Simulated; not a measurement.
# F5Bi, r2SCANh: a self-consistent calculation at fixed positions

Program: an electronic-structure code (development build), plane waves with its own PAW datasets. The cell is a known structure type with other elements put in, at an estimated volume, with no exact symmetry. It was generated, and needn't be a real material.

## Input

Lengths are in Å, energies in eV and positions fractional. Keys for the starting density, mixing and convergence are left out.

```yaml
crystal:
  lattice:
    - [0.01027171, -0.01517148, 4.19150754]
    - [3.28084248, -3.20027437, 2.11555142]
    - [3.33187192, 3.26157552, -2.09956665]
  atoms:
    - { symbol: F, position: [0.1154, 0.150183, 0.383179] }
    - { symbol: F, position: [0.281014, 0.617055, 0.176284] }
    - { symbol: F, position: [0.884416, 0.823094, 0.618661] }
    - { symbol: F, position: [0.751407, 0.334368, 0.822108] }
    - { symbol: Bi, position: [0.018484, 0.966783, 0.990446] }
    - { symbol: F, position: [0.484533, 0.016604, 0.014514] }
kpoints:
  mp_grid: { grid: [3, 2, 2], shift: [0, 0, 0] }
magnetization:
  spin_polarized: false
scf:
  occupations: { method: fermi_dirac }
hamiltonian:
  pseudopotentials: { kind: paw }
  xc: r2scanh
basis:
  ecutwfc: 500
```

## Result

The hybrid ran on the mesh above. Its free energy and density were then corrected to a 5×4×4 mesh, by adding the change that an r2SCAN run showed between the two meshes.

- Free energy: -16453.9718 eV per cell, -2742.3286 eV per atom (its zero depends on the PAW datasets)
- Valence electrons: 50
- k-points at the start of the run: 8
- Spin: not polarised

Electrons near each atom are the smooth valence density's integral over a sphere (radii in Å: F 0.96, Bi 1.40). The spheres may overlap, only waves up to 11 Å⁻¹ are summed, and the values aren't ionic charges.

| Atom | Electrons |
|---|---|
| F 1 | 6.70 |
| F 2 | 6.82 |
| F 3 | 6.78 |
| F 4 | 6.80 |
| Bi 5 | 13.83 |
| F 6 | 6.79 |

Long-wave Fourier components of the smooth valence density, as the integral over the cell of the density times exp(-iG·r), in electrons:

| h k l | d, Å | Re | Im |
|---|---|---|---|
| 0 0 1 | 4.659 | 13.0 | 0.11 |
| 0 1 0 | 4.573 | 15.2 | 0.76 |
| 1 1 0 | 3.548 | 10.6 | 1.15 |
| 1 0 -1 | 3.532 | 11.7 | -3.72 |
| 1 1 -1 | 3.526 | 10.9 | 0.58 |
| 1 0 0 | 3.502 | 10.7 | -1.49 |
| 0 1 1 | 3.306 | 7.42 | 0.99 |
| 0 1 -1 | 3.223 | 5.07 | -0.27 |
| 1 1 1 | 2.421 | 4.34 | 1.43 |
| 1 0 -2 | 2.419 | 3.57 | -3.72 |
| 1 2 0 | 2.404 | -16.6 | -1.01 |
| 1 1 -2 | 2.400 | -17.0 | -2.27 |
| 1 0 1 | 2.390 | -17.0 | 0.53 |
| 1 -1 -1 | 2.387 | -16.1 | -0.67 |

This state isn't known to be the ground state.
